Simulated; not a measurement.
# MoIn5Co, PBE: a self-consistent calculation at fixed positions

Program: an electronic-structure code (development build), plane waves with its own PAW datasets. The cell is a known structure type with other elements put in, then strained and with its atoms displaced. It was generated, and needn't be a real material.

## Input

Lengths are in Å, energies in eV and positions fractional. Keys for the starting density, mixing and convergence are left out.

```yaml
crystal:
  lattice:
    - [4.483025, 0.039467, -0.022382]
    - [0.039467, 4.324494, 0.016674]
    - [-0.03668, 0.027325, 7.293163]
  atoms:
    - { symbol: Mo, position: [0.990803, 0.993602, 0.008715] }
    - { symbol: In, position: [0.996743, 0.481871, 0.314908] }
    - { symbol: In, position: [0.493638, 0.998128, 0.307377] }
    - { symbol: In, position: [0.010264, 0.504816, 0.696662] }
    - { symbol: In, position: [0.49992, 0.004722, 0.693798] }
    - { symbol: Co, position: [0.00492, 0.995872, 0.501993] }
    - { symbol: In, position: [0.495356, 0.501253, 0.995144] }
kpoints:
  mp_grid: { grid: [4, 4, 3], shift: [0.0, 0.0, 0.5] }
magnetization:
  spin_polarized: false
scf:
  occupations: { method: fermi_dirac }
  lower_state_search: "off"
hamiltonian:
  pseudopotentials: { kind: paw }
  xc: pbe
basis:
  ecutwfc: 420
```

## Result

- Free energy: -38069.1640 eV per cell, -5438.4520 eV per atom (its zero depends on the PAW datasets)
- Energy extrapolated to zero smearing: -38069.0535 eV per cell
- Valence electrons: 96
- k-points at the start of the run: 26
- Spin: not polarised

Electrons near each atom are the smooth valence density's integral over a sphere (radii in Å: Mo 1.40, In 1.40, Co 1.39). The spheres may overlap, only waves up to 11 Å⁻¹ are summed, and the values aren't ionic charges.

| Atom | Electrons |
|---|---|
| Mo 1 | 12.34 |
| In 2 | 11.63 |
| In 3 | 11.57 |
| In 4 | 11.62 |
| In 5 | 11.58 |
| Co 6 | 16.90 |
| In 7 | 11.51 |

Long-wave Fourier components of the smooth valence density, as its integral over the cell times exp(-iG·r), in electrons:

| h k l | d, Å | Re | Im |
|---|---|---|---|
| 0 0 1 | 7.293 | -8.53 | 0.21 |
| 1 0 0 | 4.482 | 15.4 | -0.97 |
| 0 1 0 | 4.324 | 15.3 | -0.11 |
| 1 0 -1 | 3.836 | -14.3 | 1.42 |
| 1 0 1 | 3.802 | -13.5 | 0.54 |
| 0 1 1 | 3.732 | -14.1 | -0.43 |
| 0 1 -1 | 3.707 | -12.5 | 1.34 |
| 0 0 2 | 3.646 | 5.68 | 0.20 |
| 1 1 0 | 3.140 | -2.52 | 0.41 |
| 1 -1 0 | 3.084 | -2.51 | 0.23 |
| 1 1 -1 | 2.886 | 14.6 | 1.44 |
| 1 1 1 | 2.883 | 10.4 | 0.91 |
| 1 -1 -1 | 2.853 | 12.0 | 1.15 |
| 1 0 -2 | 2.843 | 12.7 | 1.14 |

This state isn't known to be the ground state.
